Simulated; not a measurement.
# Y2P2O8, PBE: a self-consistent calculation at fixed positions

Program: an electronic-structure code (development build), plane waves with its own PAW datasets. The cell is strained, with displaced atoms. It was generated, and needn't be a real material.

## Input

Lengths are in Å, energies in eV and positions fractional. Keys for the starting density, mixing and convergence are left out.

```yaml
crystal:
  lattice:
    - [-3.342028, 3.337719, 3.206748]
    - [3.350559, -3.297428, 3.171449]
    - [3.499534, 3.454934, -3.161967]
  atoms:
    - { symbol: "Y", position: [0.983189, 0.954154, 0.987051] }
    - { symbol: "Y", position: [0.777445, 0.241235, 0.517502] }
    - { symbol: P, position: [0.494931, 0.487868, 0.018829] }
    - { symbol: P, position: [0.269771, 0.785598, 0.50032] }
    - { symbol: O, position: [0.44529, 0.306846, 0.176405] }
    - { symbol: O, position: [0.028529, 0.378277, 0.339625] }
    - { symbol: O, position: [0.163562, 0.330171, 0.834288] }
    - { symbol: O, position: [0.117307, 0.734345, 0.73078] }
    - { symbol: O, position: [0.242066, 0.909449, 0.346758] }
    - { symbol: O, position: [0.684767, 0.537426, 0.821788] }
    - { symbol: O, position: [0.659305, 0.958631, 0.684495] }
    - { symbol: O, position: [0.735703, 0.949013, 0.198504] }
kpoints:
  mp_grid: { grid: [4, 4, 4], shift: [0.5, 0.0, 0.5] }
magnetization:
  spin_polarized: false
scf:
  occupations: { method: fermi_dirac }
  lower_state_search: "off"
hamiltonian:
  pseudopotentials: { kind: paw }
  xc: pbe
basis:
  ecutwfc: 420
```

## Result

- Free energy: -13752.5529 eV per cell, -1146.0461 eV per atom (its zero depends on the PAW datasets)
- Energy extrapolated to zero smearing: -13752.5529 eV per cell
- Valence electrons: 80
- k-points at the start of the run: 32
- Spin: not polarised

Electrons near each atom are the smooth valence density's integral over a sphere (radii in Å: Y 1.40, P 1.39, O 0.95). The spheres may overlap, only waves up to 11 Å⁻¹ are summed, and the values aren't ionic charges.

| Atom | Electrons |
|---|---|
| Y 1 | 9.38 |
| Y 2 | 9.48 |
| P 3 | 6.89 |
| P 4 | 7.80 |
| O 5 | 5.84 |
| O 6 | 5.66 |
| O 7 | 5.89 |
| O 8 | 5.69 |
| O 9 | 6.18 |
| O 10 | 5.73 |
| O 11 | 5.76 |
| O 12 | 5.68 |

Long-wave Fourier components of the smooth valence density, as its integral over the cell times exp(-iG·r), in electrons:

| h k l | d, Å | Re | Im |
|---|---|---|---|
| 0 0 1 | 4.934 | 0.44 | 2.12 |
| 1 -1 0 | 4.712 | -0.79 | 2.79 |
| 1 0 0 | 4.678 | 7.46 | 3.88 |
| 0 1 0 | 4.671 | 6.16 | -3.77 |
| 1 0 -1 | 4.661 | 3.10 | -4.12 |
| 0 1 -1 | 4.618 | 4.87 | 7.59 |
| 1 -1 -1 | 3.422 | 24.0 | -3.13 |
| 1 -1 1 | 3.393 | 23.4 | -3.28 |
| 1 1 -1 | 3.189 | -1.87 | 6.78 |
| 0 1 1 | 2.807 | -6.75 | -3.09 |
| 1 0 1 | 2.800 | -3.25 | 1.50 |
| 1 0 -2 | 2.790 | -5.69 | -6.97 |
| 0 1 -2 | 2.773 | 1.93 | 3.41 |
| 2 -1 -1 | 2.719 | 2.79 | -7.26 |

This state isn't known to be the ground state.
